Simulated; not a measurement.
# Cd2Au2Se4Cs2, r2SCAN: a self-consistent calculation at fixed positions

Program: an electronic-structure code (development build), plane waves with its own PAW datasets. The cell is a known structure type with other elements put in, at an estimated volume, with no exact symmetry. It was generated, and needn't be a real material.

## Input

Lengths are in Å, energies in eV and positions fractional. Keys for the starting density, mixing and convergence are left out.

```yaml
crystal:
  lattice:
    - [6.52409439, -0.09728287, 0.00651416]
    - [3.3658936, -7.07256657, -0.04229712]
    - [-0.00597304, -0.03913335, -5.99966248]
  atoms:
    - { symbol: Cd, position: [0.73021, 0.01925, 0.507615] }
    - { symbol: Cd, position: [0.252083, 0.97787, 0.515385] }
    - { symbol: Au, position: [0.523885, 0.970358, 0.995934] }
    - { symbol: Au, position: [0.018079, 0.011092, 0.995037] }
    - { symbol: Se, position: [0.630644, 0.776848, 0.706092] }
    - { symbol: Se, position: [0.896002, 0.228741, 0.693352] }
    - { symbol: Se, position: [0.386753, 0.232989, 0.281282] }
    - { symbol: Se, position: [0.100219, 0.780035, 0.273229] }
    - { symbol: Cs, position: [0.244665, 0.495784, 0.778595] }
    - { symbol: Cs, position: [0.743648, 0.479198, 0.254233] }
kpoints:
  mp_grid: { grid: [3, 3, 3], shift: [0.0, 0.0, 0.0] }
magnetization:
  spin_polarized: false
scf:
  occupations: { method: fermi_dirac }
  lower_state_search: "off"
hamiltonian:
  pseudopotentials: { kind: paw }
  xc: r2scan
basis:
  ecutwfc: 500
```

## Result

- Free energy: -76155.0210 eV per cell, -7615.5021 eV per atom (its zero depends on the PAW datasets)
- Energy extrapolated to zero smearing: -76155.0210 eV per cell
- Valence electrons: 160
- k-points at the start of the run: 14
- Spin: not polarised

Electrons near each atom are the smooth valence density's integral over a sphere (radii in Å: Cd 1.40, Au 1.40, Se 1.40, Cs 1.40). The spheres may overlap, only waves up to 11 Å⁻¹ are summed, and the values aren't ionic charges.

| Atom | Electrons |
|---|---|
| Cd 1 | 18.88 |
| Cd 2 | 18.83 |
| Au 3 | 18.04 |
| Au 4 | 18.04 |
| Se 5 | 15.45 |
| Se 6 | 15.31 |
| Se 7 | 15.17 |
| Se 8 | 15.26 |
| Cs 9 | 6.69 |
| Cs 10 | 6.72 |

Long-wave Fourier components of the smooth valence density, as its integral over the cell times exp(-iG·r), in electrons:

| h k l | d, Å | Re | Im |
|---|---|---|---|
| 0 1 0 | 7.021 | 65.3 | 0.92 |
| 0 0 1 | 5.999 | -15.0 | 2.32 |
| 1 1 0 | 5.983 | 0.79 | -1.78 |
| 1 0 0 | 5.849 | -0.05 | 1.85 |
| 0 1 1 | 4.591 | -6.12 | 6.44 |
| 0 1 -1 | 4.532 | -4.06 | -0.02 |
| 1 1 1 | 4.244 | 22.2 | -3.05 |
| 1 1 -1 | 4.229 | -26.3 | 2.52 |
| 1 0 -1 | 4.204 | 23.5 | -3.74 |
| 1 0 1 | 4.172 | -20.5 | -2.22 |
| 1 2 0 | 3.857 | 3.11 | -7.18 |
| 1 -1 0 | 3.750 | -2.55 | 2.89 |
| 0 2 0 | 3.511 | 15.8 | 7.39 |
| 2 1 0 | 3.261 | 48.6 | -10.7 |

This state isn't known to be the ground state.
